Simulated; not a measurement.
# Al2LuGe2, PBE: a self-consistent calculation at fixed positions

Program: an electronic-structure code (development build), plane waves with its own PAW datasets. The cell is a slab in vacuum. It was generated, and needn't be a real material.

## Input

Lengths are in Å, energies in eV and positions fractional. Keys for the starting density, mixing and convergence are left out.

```yaml
crystal:
  lattice:
    - [4.080451, 0.0, 0.0]
    - [-0.140917, -6.738582, 0.0]
    - [0.0, 0.0, 12.044571]
  atoms:
    - { symbol: Al, position: [0.33563, 0.649205, 0.061951] }
    - { symbol: Al, position: [0.328283, 0.385284, 0.248781] }
    - { symbol: Lu, position: [0.810115, 0.002061, 0.137575] }
    - { symbol: Ge, position: [0.285546, 0.245959, 0.041586] }
    - { symbol: Ge, position: [0.30603, 0.760511, 0.240735] }
kpoints:
  mp_grid: { grid: [5, 3, 1], shift: [0.0, 0.0, 0.0] }
magnetization:
  spin_polarized: false
scf:
  occupations: { method: fermi_dirac }
  lower_state_search: "off"
hamiltonian:
  pseudopotentials: { kind: paw }
  xc: pbe
basis:
  ecutwfc: 420
```

## Result

- Free energy: -24394.3287 eV per cell, -4878.8657 eV per atom (its zero depends on the PAW datasets)
- Energy extrapolated to zero smearing: -24394.2629 eV per cell
- Valence electrons: 59
- k-points at the start of the run: 8
- Spin: not polarised

Electrons near each atom are the smooth valence density's integral over a sphere (radii in Å: Al 1.40, Lu 1.40, Ge 1.40). The spheres may overlap, only waves up to 11 Å⁻¹ are summed, and the values aren't ionic charges.

| Atom | Electrons |
|---|---|
| Al 1 | 1.97 |
| Al 2 | 1.82 |
| Lu 3 | 22.78 |
| Ge 4 | 12.78 |
| Ge 5 | 13.00 |

Long-wave Fourier components of the smooth valence density, as its integral over the cell times exp(-iG·r), in electrons:

| h k l | d, Å | Re | Im |
|---|---|---|---|
| 0 0 1 | 12.045 | 32.2 | -39.2 |
| 0 1 0 | 6.739 | 21.0 | 0.03 |
| 0 0 2 | 6.022 | -5.68 | -31.2 |
| 0 1 1 | 5.881 | 22.0 | -26.0 |
| 0 1 -1 | 5.881 | 5.18 | 5.64 |
| 0 1 2 | 4.490 | -7.24 | -39.8 |
| 0 1 -2 | 4.490 | 0.69 | -0.13 |
| 1 0 0 | 4.080 | -0.24 | -5.17 |
| 0 0 3 | 4.015 | -10.8 | -7.24 |
| 1 0 1 | 3.864 | 0.84 | -0.41 |
| 1 0 -1 | 3.864 | 2.26 | 0.18 |
| 1 -1 0 | 3.523 | 7.08 | 18.7 |
| 1 1 0 | 3.458 | 6.92 | 15.5 |
| 0 1 3 | 3.449 | -32.5 | -18.2 |

This state isn't known to be the ground state.
